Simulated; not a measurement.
# Fe4As4Mn4, PBE: a self-consistent calculation at fixed positions

Program: an electronic-structure code (development build), plane waves with its own PAW datasets. The cell is disordered. It was generated, and needn't be a real material.

## Input

Lengths are in Å, energies in eV and positions fractional. Keys for the starting density, mixing and convergence are left out.

```yaml
crystal:
  lattice:
    - [6.280138, 1.011685, -0.232965]
    - [-0.838326, 4.585251, -0.120052]
    - [0.197554, 0.110632, 6.128104]
  atoms:
    - { symbol: Fe, position: [0.919973, 0.007705, 0.154747] }
    - { symbol: Fe, position: [0.762138, 0.33524, 0.768851] }
    - { symbol: Fe, position: [0.817496, 0.722739, 0.493254] }
    - { symbol: Fe, position: [0.411134, 0.585419, 0.0186] }
    - { symbol: As, position: [0.698597, 0.839934, 0.856936] }
    - { symbol: As, position: [0.786703, 0.514216, 0.132894] }
    - { symbol: As, position: [0.125239, 0.601254, 0.278686] }
    - { symbol: As, position: [0.410561, 0.84417, 0.61597] }
    - { symbol: Mn, position: [0.311321, 0.087726, 0.151004] }
    - { symbol: Mn, position: [0.282861, 0.339308, 0.585653] }
    - { symbol: Mn, position: [0.629369, 0.184485, 0.399459] }
    - { symbol: Mn, position: [0.068459, 0.695826, 0.821834] }
kpoints:
  mp_grid: { grid: [3, 4, 3], shift: [0.5, 0.0, 0.0] }
magnetization:
  spin_polarized: false
scf:
  occupations: { method: fermi_dirac }
  lower_state_search: "off"
hamiltonian:
  pseudopotentials: { kind: paw }
  xc: pbe
basis:
  ecutwfc: 420
```

## Result

- Free energy: -52932.1891 eV per cell, -4411.0158 eV per atom (its zero depends on the PAW datasets)
- Energy extrapolated to zero smearing: -52931.7621 eV per cell
- Valence electrons: 184
- k-points at the start of the run: 19
- Spin: not polarised

Electrons near each atom are the smooth valence density's integral over a sphere (radii in Å: Fe 1.40, As 1.40, Mn 1.40). The spheres may overlap, only waves up to 11 Å⁻¹ are summed, and the values aren't ionic charges.

| Atom | Electrons |
|---|---|
| Fe 1 | 15.93 |
| Fe 2 | 15.80 |
| Fe 3 | 15.90 |
| Fe 4 | 15.81 |
| As 5 | 14.75 |
| As 6 | 14.71 |
| As 7 | 14.38 |
| As 8 | 14.28 |
| Mn 9 | 14.33 |
| Mn 10 | 14.42 |
| Mn 11 | 14.61 |
| Mn 12 | 14.52 |

Long-wave Fourier components of the smooth valence density, as its integral over the cell times exp(-iG·r), in electrons:

| h k l | d, Å | Re | Im |
|---|---|---|---|
| 1 0 0 | 6.364 | -0.41 | 14.7 |
| 0 0 1 | 6.132 | 5.97 | -3.44 |
| 0 1 0 | 4.661 | -11.4 | 20.3 |
| 1 0 -1 | 4.420 | 12.6 | 11.8 |
| 1 0 1 | 4.411 | 0.93 | -8.76 |
| 1 -1 0 | 3.797 | -6.45 | -10.8 |
| 0 1 -1 | 3.736 | 7.31 | 16.0 |
| 1 1 0 | 3.725 | -6.40 | 17.2 |
| 0 1 1 | 3.686 | -14.2 | 2.08 |
| 1 -1 1 | 3.243 | -0.36 | -2.11 |
| 1 -1 -1 | 3.214 | 19.1 | 11.9 |
| 1 1 -1 | 3.201 | 14.9 | -10.4 |
| 2 0 0 | 3.182 | -32.3 | 21.6 |
| 1 1 1 | 3.166 | 27.1 | -16.0 |

This state isn't known to be the ground state.
